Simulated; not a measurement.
# Mn3O8I2, PBE: a self-consistent calculation at fixed positions

Program: an electronic-structure code (development build), plane waves with its own PAW datasets. The cell is a known structure type with other elements put in, at an estimated volume. It was generated, and needn't be a real material.

## Input

Lengths are in Å, energies in eV and positions fractional. Keys for the starting density, mixing and convergence are left out.

```yaml
crystal:
  lattice:
    - [0.0, 6.204832, 0.0]
    - [5.77216, -3.102416, 0.0]
    - [1.759692, 0.0, -4.966451]
  atoms:
    - { symbol: Mn, position: [0.261, 0.0, 0.0] }
    - { symbol: Mn, position: [0.739, 0.0, 0.0] }
    - { symbol: O, position: [0.082, 0.164, 0.101] }
    - { symbol: O, position: [0.918, 0.836, 0.899] }
    - { symbol: Mn, position: [0.0, 0.0, 0.5] }
    - { symbol: O, position: [0.324, 0.182, 0.61] }
    - { symbol: O, position: [0.142, 0.818, 0.39] }
    - { symbol: O, position: [0.676, 0.818, 0.39] }
    - { symbol: O, position: [0.858, 0.182, 0.61] }
    - { symbol: I, position: [0.7202, 0.4404, 0.343] }
    - { symbol: I, position: [0.2798, 0.5596, 0.657] }
    - { symbol: O, position: [0.601, 0.202, 0.066] }
    - { symbol: O, position: [0.399, 0.798, 0.934] }
kpoints:
  mp_grid: { grid: [4, 4, 4], shift: [0.0, 0.5, 0.0] }
magnetization:
  spin_polarized: false
scf:
  occupations: { method: fermi_dirac, width: 0.0481 }
  lower_state_search: "off"
hamiltonian:
  pseudopotentials: { kind: paw }
  xc: pbe
basis:
  ecutwfc: 420
```

## Result

- Free energy: -31249.0752 eV per cell, -2403.7750 eV per atom (its zero depends on the PAW datasets)
- Energy extrapolated to zero smearing: -31248.9870 eV per cell
- Valence electrons: 127
- k-points at the start of the run: 22
- Spin: not polarised

Electrons near each atom are the smooth valence density's integral over a sphere (radii in Å: Mn 1.40, O 0.95, I 1.40). The spheres may overlap, only waves up to 11 Å⁻¹ are summed, and the values aren't ionic charges.

| Atom | Electrons |
|---|---|
| Mn 1 | 15.05 |
| Mn 2 | 15.05 |
| O 3 | 5.57 |
| O 4 | 5.57 |
| Mn 5 | 15.12 |
| O 6 | 5.54 |
| O 7 | 5.54 |
| O 8 | 5.54 |
| O 9 | 5.54 |
| I 10 | 14.78 |
| I 11 | 14.78 |
| O 12 | 5.53 |
| O 13 | 5.53 |

Long-wave Fourier components of the smooth valence density, as its integral over the cell times exp(-iG·r), in electrons:

| h k l | d, Å | Re | Im |
|---|---|---|---|
| 0 1 0 | 5.441 | 31.0 | 0.00 |
| 1 0 0 | 5.390 | 8.71 | 0.00 |
| 1 -1 0 | 5.390 | 8.71 | 0.00 |
| 0 0 1 | 4.966 | -0.17 | 0.00 |
| 0 1 1 | 4.490 | 21.0 | 0.00 |
| 1 0 1 | 3.997 | 7.37 | 0.00 |
| 1 -1 -1 | 3.997 | 7.37 | 0.00 |
| 1 0 -1 | 3.384 | -29.9 | 0.00 |
| 1 -1 1 | 3.384 | -29.9 | 0.00 |
| 0 1 -1 | 3.178 | 25.6 | 0.00 |
| 1 1 0 | 3.131 | 22.9 | 0.00 |
| 1 -2 0 | 3.131 | 22.9 | 0.00 |
| 2 -1 0 | 3.102 | 10.7 | 0.00 |
| 1 1 1 | 3.079 | -29.8 | 0.00 |

This state isn't known to be the ground state.
